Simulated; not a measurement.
# Ti5Rh15, PBE: a self-consistent calculation at fixed positions

Program: an electronic-structure code (development build), plane waves with its own PAW datasets. The cell is a slab in vacuum. It was generated, and needn't be a real material.

## Input

Lengths are in Å, energies in eV and positions fractional. Keys for the starting density, mixing and convergence are left out.

```yaml
crystal:
  lattice:
    - [3.899436, 0.0, 0.0]
    - [0.025459, 3.92841, 0.0]
    - [0.0, 0.0, 30.182036]
  atoms:
    - { symbol: Ti, position: [0.976773, 0.981719, 0.027309] }
    - { symbol: Ti, position: [0.965076, 0.019158, 0.157039] }
    - { symbol: Ti, position: [0.037282, 0.983537, 0.292472] }
    - { symbol: Ti, position: [0.948084, 0.94622, 0.417978] }
    - { symbol: Ti, position: [0.062465, 0.999479, 0.550198] }
    - { symbol: Rh, position: [0.11375, 0.460313, 0.097126] }
    - { symbol: Rh, position: [0.991455, 0.444615, 0.222361] }
    - { symbol: Rh, position: [0.990691, 0.515971, 0.358747] }
    - { symbol: Rh, position: [0.030602, 0.470035, 0.486542] }
    - { symbol: Rh, position: [0.983375, 0.500166, 0.616115] }
    - { symbol: Rh, position: [0.520959, 0.924061, 0.102009] }
    - { symbol: Rh, position: [0.503135, 0.043792, 0.21741] }
    - { symbol: Rh, position: [0.498486, 0.989526, 0.354703] }
    - { symbol: Rh, position: [0.456739, 0.970168, 0.484285] }
    - { symbol: Rh, position: [0.508205, 0.92152, 0.619243] }
    - { symbol: Rh, position: [0.481325, 0.489695, 0.032861] }
    - { symbol: Rh, position: [0.499573, 0.5398, 0.158698] }
    - { symbol: Rh, position: [0.486953, 0.510305, 0.288915] }
    - { symbol: Rh, position: [0.537669, 0.516323, 0.417343] }
    - { symbol: Rh, position: [0.559921, 0.536519, 0.553286] }
kpoints:
  mp_grid: { grid: [5, 5, 1], shift: [0.0, 0.5, 0.0] }
magnetization:
  spin_polarized: false
scf:
  occupations: { method: fermi_dirac }
  lower_state_search: "off"
hamiltonian:
  pseudopotentials: { kind: paw }
  xc: pbe
basis:
  ecutwfc: 420
```

## Result

- Free energy: -108544.4074 eV per cell, -5427.2204 eV per atom (its zero depends on the PAW datasets)
- Energy extrapolated to zero smearing: -108544.0230 eV per cell
- Valence electrons: 315
- k-points at the start of the run: 13
- Spin: not polarised

Electrons near each atom are the smooth valence density's integral over a sphere (radii in Å: Ti 1.40, Rh 1.40). The spheres may overlap, only waves up to 11 Å⁻¹ are summed, and the values aren't ionic charges.

| Atom | Electrons |
|---|---|
| Ti 1 | 10.59 |
| Ti 2 | 11.25 |
| Ti 3 | 10.90 |
| Ti 4 | 11.20 |
| Ti 5 | 10.96 |
| Rh 6 | 16.56 |
| Rh 7 | 16.36 |
| Rh 8 | 16.42 |
| Rh 9 | 16.29 |
| Rh 10 | 16.17 |
| Rh 11 | 16.63 |
| Rh 12 | 16.39 |
| Rh 13 | 16.38 |
| Rh 14 | 16.33 |
| Rh 15 | 16.15 |
| Rh 16 | 16.22 |
| Rh 17 | 16.68 |
| Rh 18 | 16.24 |
| Rh 19 | 16.46 |
| Rh 20 | 16.34 |

Long-wave Fourier components of the smooth valence density, as its integral over the cell times exp(-iG·r), in electrons:

| h k l | d, Å | Re | Im |
|---|---|---|---|
| 0 0 1 | 30.182 | -61.5 | -122 |
| 0 0 2 | 15.091 | 34.8 | -54.2 |
| 0 0 3 | 10.061 | -10.5 | -4.58 |
| 0 0 4 | 7.545 | -22.7 | -29.3 |
| 0 0 5 | 6.036 | 19.0 | -9.40 |
| 0 0 6 | 5.030 | -2.65 | -0.73 |
| 0 0 7 | 4.312 | -15.3 | -21.8 |
| 0 1 0 | 3.928 | -22.8 | 14.3 |
| 1 0 0 | 3.899 | -23.8 | -3.30 |
| 0 1 1 | 3.896 | -0.83 | -2.63 |
| 0 1 -1 | 3.896 | 6.89 | -18.8 |
| 1 0 1 | 3.867 | -4.93 | 5.70 |
| 1 0 -1 | 3.867 | 1.84 | -17.9 |
| 0 1 2 | 3.802 | -2.46 | 14.1 |

This state isn't known to be the ground state.
